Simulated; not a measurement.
# U2P2, PBE +U: a self-consistent calculation at fixed positions

Program: an electronic-structure code (development build), plane waves with its own PAW datasets. The cell is a known structure type with other elements put in, at an estimated volume. It was generated, and needn't be a real material.

## Input

Lengths are in Å, energies in eV and positions fractional. Keys for the starting density, mixing and convergence are left out.

```yaml
crystal:
  lattice:
    - [5.91540739, 2.9577037, 2.9577037]
    - [2.9577037, 5.91540739, 2.9577037]
    - [2.9577037, 2.9577037, 5.91540739]
  atoms:
    - { symbol: U, position: [0.0, 0.0, 0.0], spin: 3.0 }
    - { symbol: U, position: [0.5, 0.5, 0.5], spin: 3.0 }
    - { symbol: P, position: [0.25, 0.25, 0.25] }
    - { symbol: P, position: [0.75, 0.75, 0.75] }
kpoints:
  mp_grid: { grid: [5, 5, 5], shift: [0.0, 0.0, 0.0] }
magnetization:
  spin_polarized: true
scf:
  occupations: { method: fermi_dirac, width: 0.064 }
hamiltonian:
  pseudopotentials: { kind: paw }
  xc: pbe
  hubbard:
    projectors: all-electron-ortho-atomic
    sites: [{ species: U, l: f, u_eff: 2.99 }]
basis:
  ecutwfc: 420
```

## Result

- Free energy: -29693.6105 eV per cell, -7423.4026 eV per atom (its zero depends on the PAW datasets)
- Energy extrapolated to zero smearing: -29693.6053 eV per cell
- Valence electrons: 38
- k-points at the start of the run: 63 (the crystal's symmetry wasn't imposed)
- Spin: collinear
- Total spin moment of the cell: about 5.8 μB

Electrons near each atom are the smooth valence density's integral over a sphere (radii in Å: U 1.40, P 1.39). The spheres may overlap, only waves up to 11 Å⁻¹ are summed, and the values aren't ionic charges. The spin moments are the program's own, from other spheres that don't overlap.

| Atom | Electrons | Spin moment, μB |
|---|---|---|
| U 1 | 10.84 | 2.58 |
| U 2 | 10.84 | 2.58 |
| P 3 | 4.60 | -0.11 |
| P 4 | 4.60 | -0.11 |

Long-wave Fourier components of the smooth valence density, as the integral over the cell of the density times exp(-iG·r), in electrons:

| h k l | d, Å | Re | Im |
|---|---|---|---|
| 2 2 2 | 3.415 | 8.63 | 0.00 |
| 1 1 0 | 3.415 | 8.61 | 0.00 |
| 1 0 1 | 3.415 | 8.61 | 0.00 |
| 0 1 1 | 3.415 | 8.61 | 0.00 |
| 2 1 1 | 2.958 | 14.4 | 0.00 |
| 1 1 2 | 2.958 | 14.4 | 0.00 |
| 1 2 1 | 2.958 | 14.4 | 0.00 |
| 3 2 3 | 2.091 | 5.82 | 0.00 |
| 3 3 2 | 2.091 | 5.82 | 0.00 |
| 2 3 3 | 2.091 | 5.82 | 0.00 |
| 1 0 -1 | 2.091 | 5.81 | 0.00 |
| 1 -1 0 | 2.091 | 5.81 | 0.00 |
| 0 1 -1 | 2.091 | 5.81 | 0.00 |
| 4 3 3 | 1.784 | 2.80 | 0.00 |

This state isn't known to be the ground state. An open f shell has many self-consistent states, and a run often ends in a higher one.
